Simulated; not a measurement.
# Ca8N4H4, r2SCAN: a self-consistent calculation at fixed positions

Program: an electronic-structure code (development build), plane waves with its own PAW datasets. The cell matches entry 4030718 of the Crystallography Open Database, at 0.974 times its volume per atom.

## Input

Lengths are in Å, energies in eV and positions fractional. Keys for the starting density, mixing and convergence are left out.

```yaml
crystal:
  lattice:
    - [0.0, 5.025239, 5.025239]
    - [5.025239, 0.0, 5.025239]
    - [5.025239, 5.025239, 0.0]
  atoms:
    - { symbol: Ca, position: [0.23899, 0.23899, 0.23899] }
    - { symbol: Ca, position: [0.21697, 0.76101, 0.76101] }
    - { symbol: Ca, position: [0.23899, 0.23899, 0.78303] }
    - { symbol: Ca, position: [0.76101, 0.21697, 0.76101] }
    - { symbol: Ca, position: [0.78303, 0.23899, 0.23899] }
    - { symbol: Ca, position: [0.76101, 0.76101, 0.76101] }
    - { symbol: Ca, position: [0.23899, 0.78303, 0.23899] }
    - { symbol: Ca, position: [0.76101, 0.76101, 0.21697] }
    - { symbol: "N", position: [0.0, 0.0, 0.0] }
    - { symbol: "N", position: [0.5, 0.0, 0.0] }
    - { symbol: "N", position: [0.0, 0.0, 0.5] }
    - { symbol: "N", position: [0.0, 0.5, 0.0] }
    - { symbol: H, position: [0.5, 0.5, 0.5] }
    - { symbol: H, position: [0.0, 0.5, 0.5] }
    - { symbol: H, position: [0.5, 0.5, 0.0] }
    - { symbol: H, position: [0.5, 0.0, 0.5] }
kpoints:
  mp_grid: { grid: [3, 3, 3], shift: [0.0, 0.0, 0.0] }
magnetization:
  spin_polarized: false
scf:
  occupations: { method: fermi_dirac }
  lower_state_search: "off"
hamiltonian:
  pseudopotentials: { kind: paw }
  xc: r2scan
total_charge: 1
basis:
  ecutwfc: 500
```

## Result

- Free energy: -16198.1939 eV per cell, -1012.3871 eV per atom (its zero depends on the PAW datasets)
- Energy extrapolated to zero smearing: -16198.0411 eV per cell
- Valence electrons: 103
- k-points at the start of the run: 4
- Spin: not polarised

Electrons near each atom are the smooth valence density's integral over a sphere (radii in Å: Ca 1.40, N 1.02, H 0.66). The spheres may overlap, only waves up to 11 Å⁻¹ are summed, and the values aren't ionic charges.

| Atom | Electrons |
|---|---|
| Ca 1 | 8.57 |
| Ca 2 | 8.57 |
| Ca 3 | 8.57 |
| Ca 4 | 8.57 |
| Ca 5 | 8.57 |
| Ca 6 | 8.57 |
| Ca 7 | 8.57 |
| Ca 8 | 8.57 |
| N 9 | 4.77 |
| N 10 | 4.77 |
| N 11 | 4.77 |
| N 12 | 4.77 |
| H 13 | 0.63 |
| H 14 | 0.63 |
| H 15 | 0.63 |
| H 16 | 0.63 |

Long-wave Fourier components of the smooth valence density, as its integral over the cell times exp(-iG·r), in electrons:

| h k l | d, Å | Re | Im |
|---|---|---|---|
| 0 0 1 | 5.803 | 14.6 | 0.00 |
| 0 1 0 | 5.803 | 14.6 | 0.00 |
| 1 0 0 | 5.803 | 14.6 | 0.00 |
| 1 1 1 | 5.803 | -14.6 | 0.00 |
| 0 1 -1 | 3.553 | 0.89 | 0.00 |
| 1 0 -1 | 3.553 | 0.89 | 0.00 |
| 1 1 2 | 3.553 | -0.89 | 0.00 |
| 1 2 1 | 3.553 | -0.89 | 0.00 |
| 1 -1 0 | 3.553 | 0.89 | 0.00 |
| 2 1 1 | 3.553 | -0.89 | 0.00 |
| 0 1 2 | 3.030 | 4.00 | 0.00 |
| 0 2 1 | 3.030 | 4.00 | 0.00 |
| 1 0 2 | 3.030 | 4.00 | 0.00 |
| 1 1 -1 | 3.030 | -4.00 | 0.00 |

This state isn't known to be the ground state.
